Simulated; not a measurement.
# Lu6N2Fe, r2SCAN: a self-consistent calculation at fixed positions

Program: an electronic-structure code (development build), plane waves with its own PAW datasets. The cell is a known structure type with other elements put in, at an estimated volume. It was generated, and needn't be a real material.

## Input

Lengths are in Å, energies in eV and positions fractional. Keys for the starting density, mixing and convergence are left out.

```yaml
crystal:
  lattice:
    - [7.432531, 0.0, 0.0]
    - [-3.716265, 6.436762, 0.0]
    - [0.0, 0.0, 3.828511]
  atoms:
    - { symbol: Lu, position: [0.608, 0.0, 0.5] }
    - { symbol: Lu, position: [0.392, 0.392, 0.5] }
    - { symbol: Lu, position: [0.0, 0.608, 0.5] }
    - { symbol: "N", position: [0.3333, 0.6667, 0.0] }
    - { symbol: "N", position: [0.6667, 0.3333, 0.0] }
    - { symbol: Lu, position: [0.236, 0.0, 0.0] }
    - { symbol: Lu, position: [0.764, 0.764, 0.0] }
    - { symbol: Lu, position: [0.0, 0.236, 0.0] }
    - { symbol: Fe, position: [0.0, 0.0, 0.5] }
kpoints:
  mp_grid: { grid: [3, 3, 5], shift: [0.0, 0.0, 0.5] }
magnetization:
  spin_polarized: false
scf:
  occupations: { method: fermi_dirac }
  lower_state_search: "off"
hamiltonian:
  pseudopotentials: { kind: paw }
  xc: r2scan
basis:
  ecutwfc: 500
```

## Result

- Free energy: -93716.8011 eV per cell, -10412.9779 eV per atom (its zero depends on the PAW datasets)
- Energy extrapolated to zero smearing: -93716.6870 eV per cell
- Valence electrons: 176
- k-points at the start of the run: 12
- Spin: not polarised

Electrons near each atom are the smooth valence density's integral over a sphere (radii in Å: Lu 1.40, N 1.02, Fe 1.40). The spheres may overlap, only waves up to 11 Å⁻¹ are summed, and the values aren't ionic charges.

| Atom | Electrons |
|---|---|
| Lu 1 | 22.80 |
| Lu 2 | 22.80 |
| Lu 3 | 22.80 |
| N 4 | 4.46 |
| N 5 | 4.46 |
| Lu 6 | 23.15 |
| Lu 7 | 23.15 |
| Lu 8 | 23.15 |
| Fe 9 | 16.22 |

Long-wave Fourier components of the smooth valence density, as its integral over the cell times exp(-iG·r), in electrons:

| h k l | d, Å | Re | Im |
|---|---|---|---|
| 1 0 0 | 6.437 | 24.4 | 0.00 |
| 0 1 0 | 6.437 | 24.4 | 0.00 |
| 1 -1 0 | 6.437 | 24.3 | 0.00 |
| 0 0 1 | 3.829 | -4.72 | 0.00 |
| 1 1 0 | 3.716 | -20.4 | 7.91 |
| 2 -1 0 | 3.716 | -20.4 | -7.91 |
| 1 -2 0 | 3.716 | -20.4 | 7.91 |
| 0 1 1 | 3.291 | 15.5 | 0.00 |
| 0 1 -1 | 3.291 | 15.5 | 0.00 |
| 1 0 1 | 3.291 | 15.5 | 0.00 |
| 1 0 -1 | 3.291 | 15.5 | 0.00 |
| 1 -1 1 | 3.291 | 15.5 | 0.00 |
| 1 -1 -1 | 3.291 | 15.5 | 0.00 |
| 2 0 0 | 3.218 | 16.2 | 0.00 |

This state isn't known to be the ground state.
